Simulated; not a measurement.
# As2Rh2Hg2, PBE: a self-consistent calculation at fixed positions

Program: an electronic-structure code (development build), plane waves with its own PAW datasets. The cell is a known structure type with other elements put in, then strained and with its atoms displaced. It was generated, and needn't be a real material.

## Input

Lengths are in Å, energies in eV and positions fractional. Keys for the starting density, mixing and convergence are left out.

```yaml
crystal:
  lattice:
    - [3.92749, -0.039852, -0.069838]
    - [-0.039852, 3.848129, 0.006454]
    - [-0.127994, 0.011828, 7.155446]
  atoms:
    - { symbol: As, position: [0.998289, 0.505266, 0.186577] }
    - { symbol: As, position: [0.497663, 0.005035, 0.810611] }
    - { symbol: Rh, position: [0.999296, 0.991524, 0.002362] }
    - { symbol: Rh, position: [0.491885, 0.504196, 0.002529] }
    - { symbol: Hg, position: [0.996684, 0.499441, 0.643868] }
    - { symbol: Hg, position: [0.502712, 0.99291, 0.359832] }
kpoints:
  mp_grid: { grid: [5, 5, 3], shift: [0.0, 0.0, 0.0] }
magnetization:
  spin_polarized: false
scf:
  occupations: { method: fermi_dirac }
  lower_state_search: "off"
hamiltonian:
  pseudopotentials: { kind: paw }
  xc: pbe
basis:
  ecutwfc: 420
```

## Result

- Free energy: -50144.6794 eV per cell, -8357.4466 eV per atom (its zero depends on the PAW datasets)
- Energy extrapolated to zero smearing: -50144.6324 eV per cell
- Valence electrons: 104
- k-points at the start of the run: 38
- Spin: not polarised

Electrons near each atom are the smooth valence density's integral over a sphere (radii in Å: As 1.40, Rh 1.40, Hg 1.40). The spheres may overlap, only waves up to 11 Å⁻¹ are summed, and the values aren't ionic charges.

| Atom | Electrons |
|---|---|
| As 1 | 14.63 |
| As 2 | 14.53 |
| Rh 3 | 16.76 |
| Rh 4 | 16.75 |
| Hg 5 | 18.56 |
| Hg 6 | 18.55 |

Long-wave Fourier components of the smooth valence density, as its integral over the cell times exp(-iG·r), in electrons:

| h k l | d, Å | Re | Im |
|---|---|---|---|
| 0 0 1 | 7.152 | 18.6 | -0.12 |
| 1 0 0 | 3.925 | 0.02 | -0.07 |
| 0 1 0 | 3.848 | -0.03 | 1.64 |
| 0 0 2 | 3.576 | 2.59 | -0.89 |
| 1 0 -1 | 3.494 | 0.24 | -2.40 |
| 0 1 1 | 3.392 | 0.74 | -0.79 |
| 1 0 1 | 3.390 | 0.64 | 0.51 |
| 0 1 -1 | 3.384 | -1.59 | 1.97 |
| 1 -1 0 | 2.776 | -22.4 | -0.06 |
| 1 1 0 | 2.720 | -22.1 | 0.59 |
| 1 0 -2 | 2.692 | -0.47 | 34.7 |
| 0 1 2 | 2.623 | 0.18 | 35.0 |
| 0 1 -2 | 2.616 | 0.35 | -33.6 |
| 1 -1 -1 | 2.612 | 25.0 | 0.16 |

This state isn't known to be the ground state.
